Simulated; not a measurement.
# Co2C2N6, PBE: a self-consistent calculation at fixed positions

Program: an electronic-structure code (development build), plane waves with its own PAW datasets. The cell is a known structure type with other elements put in, at an estimated volume. It was generated, and needn't be a real material.

## Input

Lengths are in Å, energies in eV and positions fractional. Keys for the starting density, mixing and convergence are left out.

```yaml
crystal:
  lattice:
    - [4.79095047, 0.0, 0.0]
    - [-2.39547574, 4.14908498, 0.0]
    - [-2.39547574, 1.38302833, 5.23646852]
  atoms:
    - { symbol: Co, position: [0.0, 0.0, 0.0], spin: 3.0 }
    - { symbol: Co, position: [0.5, 0.5, 0.5], spin: 3.0 }
    - { symbol: C, position: [0.25, 0.75, 0.75] }
    - { symbol: C, position: [0.75, 0.25, 0.25] }
    - { symbol: "N", position: [0.5192, 0.75, 0.75] }
    - { symbol: "N", position: [0.25, 0.0192, 0.75] }
    - { symbol: "N", position: [0.9808, 0.4808, 0.75] }
    - { symbol: "N", position: [0.4808, 0.25, 0.25] }
    - { symbol: "N", position: [0.75, 0.9808, 0.25] }
    - { symbol: "N", position: [0.0192, 0.5192, 0.25] }
kpoints:
  mp_grid: { grid: [5, 5, 4], shift: [0.5, 0.5, 0.5] }
magnetization:
  spin_polarized: true
scf:
  occupations: { method: fermi_dirac }
hamiltonian:
  pseudopotentials: { kind: paw }
  xc: pbe
basis:
  ecutwfc: 420
```

## Result

- Free energy: -13048.0180 eV per cell, -1304.8018 eV per atom (its zero depends on the PAW datasets)
- Energy extrapolated to zero smearing: -13047.8787 eV per cell
- Valence electrons: 72
- k-points at the start of the run: 50 (the crystal's symmetry wasn't imposed)
- Spin: collinear
- Total spin moment of the cell: about 0.0 μB

Electrons near each atom are the smooth valence density's integral over a sphere (radii in Å: Co 1.39, C 1.06, N 1.02). The spheres may overlap, only waves up to 11 Å⁻¹ are summed, and the values aren't ionic charges. The spin moments are the program's own, from other spheres that don't overlap.

| Atom | Electrons | Spin moment, μB |
|---|---|---|
| Co 1 | 16.28 | 1.26 |
| Co 2 | 16.28 | -1.26 |
| C 3 | 5.78 | 0.00 |
| C 4 | 5.78 | 0.00 |
| N 5 | 5.06 | 0.00 |
| N 6 | 5.06 | 0.00 |
| N 7 | 5.06 | 0.00 |
| N 8 | 5.06 | 0.00 |
| N 9 | 5.06 | 0.00 |
| N 10 | 5.06 | 0.00 |

Long-wave Fourier components of the smooth valence density, as its integral over the cell times exp(-iG·r), in electrons:

| h k l | d, Å | Re | Im |
|---|---|---|---|
| 0 1 1 | 3.669 | 16.2 | 0.00 |
| 1 -1 0 | 3.669 | 16.2 | 0.00 |
| 1 0 -1 | 3.669 | 16.2 | 0.00 |
| 1 -1 -2 | 2.852 | 33.0 | 0.00 |
| 0 1 -1 | 2.852 | 33.0 | 0.00 |
| 1 0 1 | 2.852 | 33.0 | 0.00 |
| 0 0 2 | 2.618 | 1.74 | 0.00 |
| 1 -2 -1 | 2.396 | 18.6 | 0.00 |
| 2 -1 -1 | 2.396 | 18.6 | 0.00 |
| 1 1 0 | 2.396 | 18.6 | 0.00 |
| 1 -2 -2 | 2.178 | -10.5 | 0.00 |
| 1 -2 0 | 2.178 | 10.5 | 0.00 |
| 2 -1 -2 | 2.178 | 10.5 | 0.00 |
| 1 1 -1 | 2.178 | -10.5 | 0.00 |

This state isn't known to be the ground state.
